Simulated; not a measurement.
# O6B2Gd2, PBE: a self-consistent calculation at fixed positions

Program: an electronic-structure code (development build), plane waves with its own PAW datasets. The cell is disordered. It was generated, and needn't be a real material.

## Input

Lengths are in Å, energies in eV and positions fractional. Keys for the starting density, mixing and convergence are left out.

```yaml
crystal:
  lattice:
    - [4.891487, 0.330395, -1.084995]
    - [-0.316321, 5.868698, 0.641404]
    - [-0.583526, -0.234305, 4.576041]
  atoms:
    - { symbol: O, position: [0.746096, 0.99365, 0.750232] }
    - { symbol: O, position: [0.499456, 0.618322, 0.993045] }
    - { symbol: O, position: [0.03529, 0.146072, 0.465061] }
    - { symbol: O, position: [0.991628, 0.944835, 0.129133] }
    - { symbol: O, position: [0.067207, 0.857334, 0.774887] }
    - { symbol: O, position: [0.399191, 0.34997, 0.596463] }
    - { symbol: B, position: [0.243753, 0.705683, 0.3485] }
    - { symbol: B, position: [0.733363, 0.663824, 0.396667] }
    - { symbol: Gd, position: [0.500415, 0.064269, 0.154718] }
    - { symbol: Gd, position: [0.936242, 0.420935, 0.925092] }
kpoints:
  mp_grid: { grid: [4, 3, 4], shift: [0.0, 0.5, 0.5] }
magnetization:
  spin_polarized: false
scf:
  occupations: { method: fermi_dirac }
  lower_state_search: "off"
hamiltonian:
  pseudopotentials: { kind: paw }
  xc: pbe
basis:
  ecutwfc: 420
```

## Result

- Free energy: -22351.0280 eV per cell, -2235.1028 eV per atom (its zero depends on the PAW datasets)
- Energy extrapolated to zero smearing: -22350.2104 eV per cell
- Valence electrons: 78
- k-points at the start of the run: 24
- Spin: not polarised

Electrons near each atom are the smooth valence density's integral over a sphere (radii in Å: O 0.95, B 1.15, Gd 1.40). The spheres may overlap, only waves up to 11 Å⁻¹ are summed, and the values aren't ionic charges.

| Atom | Electrons |
|---|---|
| O 1 | 5.42 |
| O 2 | 5.43 |
| O 3 | 5.35 |
| O 4 | 5.44 |
| O 5 | 5.36 |
| O 6 | 5.35 |
| B 7 | 2.13 |
| B 8 | 2.24 |
| Gd 9 | 15.73 |
| Gd 10 | 15.71 |

Long-wave Fourier components of the smooth valence density, as the integral over the cell of the density times exp(-iG·r), in electrons:

| h k l | d, Å | Re | Im |
|---|---|---|---|
| 0 1 0 | 5.900 | 8.85 | -7.57 |
| 1 0 0 | 4.721 | 4.14 | 4.55 |
| 0 0 1 | 4.334 | 16.8 | 0.95 |
| 1 0 -1 | 3.928 | 4.90 | -5.49 |
| 1 1 0 | 3.708 | -4.58 | 0.77 |
| 1 -1 0 | 3.664 | -5.60 | -0.08 |
| 0 1 1 | 3.605 | -3.53 | -8.67 |
| 0 1 -1 | 3.390 | -1.96 | 13.1 |
| 1 -1 -1 | 3.344 | -12.8 | -5.21 |
| 1 1 -1 | 3.199 | -5.39 | -11.4 |
| 0 2 0 | 2.950 | 15.9 | 2.30 |
| 1 0 1 | 2.759 | -2.49 | 15.6 |
| 1 1 1 | 2.546 | -6.50 | -0.76 |
| 1 2 0 | 2.515 | -0.05 | 23.4 |

This state isn't known to be the ground state. Spin polarisation was switched off, and a magnetic state may lie much lower.
